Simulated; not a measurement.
# Si4Nb4Pt4, a composed functional: a self-consistent calculation at fixed positions

Program: an electronic-structure code (development build), plane waves with its own PAW datasets. The cell is a known structure type with other elements put in, at an estimated volume. It was generated, and needn't be a real material.

## Input

Lengths are in Å, energies in eV and positions fractional. Keys for the starting density, mixing and convergence are left out.

```yaml
crystal:
  lattice:
    - [6.481046, 0.0, 0.0]
    - [0.0, 3.835245, 0.0]
    - [0.0, 0.0, 7.354558]
  atoms:
    - { symbol: Si, position: [0.7296, 0.25, 0.3745] }
    - { symbol: Si, position: [0.7704, 0.75, 0.8745] }
    - { symbol: Si, position: [0.2296, 0.25, 0.1255] }
    - { symbol: Si, position: [0.2704, 0.75, 0.6255] }
    - { symbol: Nb, position: [0.976, 0.25, 0.6723] }
    - { symbol: Nb, position: [0.524, 0.75, 0.1723] }
    - { symbol: Nb, position: [0.476, 0.25, 0.8277] }
    - { symbol: Nb, position: [0.024, 0.75, 0.3277] }
    - { symbol: Pt, position: [0.35432, 0.25, 0.43691] }
    - { symbol: Pt, position: [0.14568, 0.75, 0.93691] }
    - { symbol: Pt, position: [0.85432, 0.25, 0.06309] }
    - { symbol: Pt, position: [0.64568, 0.75, 0.56309] }
kpoints:
  mp_grid: { grid: [3, 5, 3], shift: [0.0, 0.5, 0.5] }
magnetization:
  spin_polarized: false
scf:
  occupations: { method: fermi_dirac }
  lower_state_search: "off"
hamiltonian:
  pseudopotentials: { kind: paw }
  xc: { exchange: r2scan, correlation: pbe }
basis:
  ecutwfc: 500
```

## Result

- Free energy: -70957.8598 eV per cell, -5913.1550 eV per atom (its zero depends on the PAW datasets)
- Energy extrapolated to zero smearing: -70957.7557 eV per cell
- Valence electrons: 140
- k-points at the start of the run: 12
- Spin: not polarised

Electrons near each atom are the smooth valence density's integral over a sphere (radii in Å: Si 1.40, Nb 1.40, Pt 1.40). The spheres may overlap, only waves up to 11 Å⁻¹ are summed, and the values aren't ionic charges.

| Atom | Electrons |
|---|---|
| Si 1 | 4.07 |
| Si 2 | 4.07 |
| Si 3 | 4.07 |
| Si 4 | 4.07 |
| Nb 5 | 11.26 |
| Nb 6 | 11.26 |
| Nb 7 | 11.26 |
| Nb 8 | 11.26 |
| Pt 9 | 17.40 |
| Pt 10 | 17.40 |
| Pt 11 | 17.40 |
| Pt 12 | 17.40 |

Long-wave Fourier components of the smooth valence density, as its integral over the cell times exp(-iG·r), in electrons:

| h k l | d, Å | Re | Im |
|---|---|---|---|
| 1 0 1 | 4.862 | 15.5 | 0.00 |
| 1 0 -1 | 4.862 | 15.5 | 0.00 |
| 0 0 2 | 3.677 | 17.4 | 0.00 |
| 0 1 1 | 3.401 | 4.22 | 0.00 |
| 0 1 -1 | 3.401 | -4.22 | 0.00 |
| 2 0 0 | 3.240 | 10.8 | 0.00 |
| 1 0 2 | 3.198 | 24.5 | 0.00 |
| 1 0 -2 | 3.198 | -24.5 | 0.00 |
| 1 1 1 | 3.011 | 26.9 | 0.00 |
| 1 1 -1 | 3.011 | 26.9 | 0.00 |
| 1 -1 1 | 3.011 | -26.9 | 0.00 |
| 1 -1 -1 | 3.011 | -26.9 | 0.00 |
| 2 0 1 | 2.965 | 8.36 | 0.00 |
| 2 0 -1 | 2.965 | -8.36 | 0.00 |

This state isn't known to be the ground state.
